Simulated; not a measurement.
# Br8Te, PBE: a self-consistent calculation at fixed positions

Program: an electronic-structure code (development build), plane waves with its own PAW datasets. The cell is a known structure type with other elements put in, then strained and with its atoms displaced. It was generated, and needn't be a real material.

## Input

Lengths are in Å, energies in eV and positions fractional. Keys for the starting density, mixing and convergence are left out.

```yaml
crystal:
  lattice:
    - [0.01275, 5.248096, 5.235952]
    - [5.270807, 0.010663, 5.238039]
    - [5.271728, 5.251103, 0.009743]
  atoms:
    - { symbol: Br, position: [0.245053, 0.237127, 0.228408] }
    - { symbol: Br, position: [0.750413, 0.788539, 0.766642] }
    - { symbol: Te, position: [0.983052, 0.017681, 0.025179] }
    - { symbol: Br, position: [0.799777, 0.206281, 0.256491] }
    - { symbol: Br, position: [0.253199, 0.773607, 0.244475] }
    - { symbol: Br, position: [0.217975, 0.782792, 0.769372] }
    - { symbol: Br, position: [0.776861, 0.246106, 0.749232] }
    - { symbol: Br, position: [0.215417, 0.257733, 0.785896] }
    - { symbol: Br, position: [0.725408, 0.760472, 0.265944] }
kpoints:
  mp_grid: { grid: [3, 3, 3], shift: [0.0, 0.0, 0.5] }
magnetization:
  spin_polarized: false
scf:
  occupations: { method: fermi_dirac }
  lower_state_search: "off"
hamiltonian:
  pseudopotentials: { kind: paw }
  xc: pbe
basis:
  ecutwfc: 420
```

## Result

- Free energy: -29242.6257 eV per cell, -3249.1806 eV per atom (its zero depends on the PAW datasets)
- Energy extrapolated to zero smearing: -29242.3737 eV per cell
- Valence electrons: 72
- k-points at the start of the run: 14
- Spin: not polarised

Electrons near each atom are the smooth valence density's integral over a sphere (radii in Å: Br 1.40, Te 1.40). The spheres may overlap, only waves up to 11 Å⁻¹ are summed, and the values aren't ionic charges.

| Atom | Electrons |
|---|---|
| Br 1 | 5.79 |
| Br 2 | 5.79 |
| Te 3 | 14.30 |
| Br 4 | 6.26 |
| Br 5 | 5.99 |
| Br 6 | 5.97 |
| Br 7 | 6.00 |
| Br 8 | 6.04 |
| Br 9 | 5.93 |

Long-wave Fourier components of the smooth valence density, as its integral over the cell times exp(-iG·r), in electrons:

| h k l | d, Å | Re | Im |
|---|---|---|---|
| 1 1 1 | 6.072 | 10.1 | -1.98 |
| 0 0 1 | 6.056 | 16.0 | -2.20 |
| 0 1 0 | 6.055 | 18.9 | -1.52 |
| 1 0 0 | 6.052 | 17.6 | 1.22 |
| 0 1 1 | 5.265 | 12.7 | -4.98 |
| 1 0 1 | 5.244 | 12.3 | -1.31 |
| 1 1 0 | 5.232 | 12.6 | -2.55 |
| 1 1 2 | 3.720 | 9.35 | -2.84 |
| 1 2 1 | 3.715 | 9.50 | -4.17 |
| 1 -1 0 | 3.711 | 11.2 | 5.73 |
| 1 0 -1 | 3.707 | 11.0 | -0.87 |
| 2 1 1 | 3.707 | 10.2 | -1.47 |
| 0 1 -1 | 3.701 | 10.4 | 0.39 |
| 1 2 2 | 3.176 | 9.36 | -3.94 |

This state isn't known to be the ground state.
